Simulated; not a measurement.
# Be4, PBE: a self-consistent calculation at fixed positions

Program: an electronic-structure code (development build), plane waves with its own PAW datasets. The cell is a known structure type with other elements put in, then strained and with its atoms displaced. It was generated, and needn't be a real material.

## Input

Lengths are in Å, energies in eV and positions fractional. Keys for the starting density, mixing and convergence are left out.

```yaml
crystal:
  lattice:
    - [1.117868, 1.934872, 0.006866]
    - [-1.126543, 1.939881, 0.007076]
    - [-0.000679, 0.026068, 7.265343]
  atoms:
    - { symbol: Be, position: [0.017499, 0.066516, 0.994102] }
    - { symbol: Be, position: [0.993495, 0.989633, 0.490603] }
    - { symbol: Be, position: [0.309199, 0.355484, 0.764121] }
    - { symbol: Be, position: [0.658417, 0.660708, 0.24885] }
kpoints:
  mp_grid: { grid: [9, 9, 3], shift: [0.0, 0.5, 0.0] }
magnetization:
  spin_polarized: false
scf:
  occupations: { method: fermi_dirac }
  lower_state_search: "off"
hamiltonian:
  pseudopotentials: { kind: paw }
  xc: pbe
basis:
  ecutwfc: 420
```

## Result

- Free energy: -370.7179 eV per cell, -92.6795 eV per atom (its zero depends on the PAW datasets)
- Energy extrapolated to zero smearing: -370.7103 eV per cell
- Valence electrons: 8
- k-points at the start of the run: 122
- Spin: not polarised

Electrons near each atom are the smooth valence density's integral over a sphere (radii in Å: Be 1.31). The spheres may overlap, only waves up to 11 Å⁻¹ are summed, and the values aren't ionic charges.

| Atom | Electrons |
|---|---|
| Be 1 | 2.49 |
| Be 2 | 2.34 |
| Be 3 | 2.41 |
| Be 4 | 2.42 |

Long-wave Fourier components of the smooth valence density, as its integral over the cell times exp(-iG·r), in electrons:

| h k l | d, Å | Re | Im |
|---|---|---|---|
| 0 0 1 | 7.265 | 0.17 | -0.04 |
| 0 0 2 | 3.633 | 0.00 | 0.37 |
| 0 0 3 | 2.422 | -0.10 | 0.00 |
| 0 1 0 | 1.946 | 0.08 | -0.02 |
| 1 0 0 | 1.938 | 0.09 | -0.01 |
| 1 1 0 | 1.937 | 0.08 | -0.04 |
| 0 1 1 | 1.881 | 0.04 | -0.03 |
| 0 1 -1 | 1.878 | -0.03 | -0.03 |
| 1 0 1 | 1.875 | 0.03 | -0.02 |
| 1 0 -1 | 1.871 | -0.01 | -0.03 |
| 1 1 -1 | 1.869 | 0.02 | 0.02 |
| 0 0 4 | 1.816 | -0.10 | 0.00 |
| 0 1 2 | 1.718 | -0.15 | 0.03 |
| 1 1 2 | 1.714 | -0.15 | 0.02 |

This state isn't known to be the ground state.
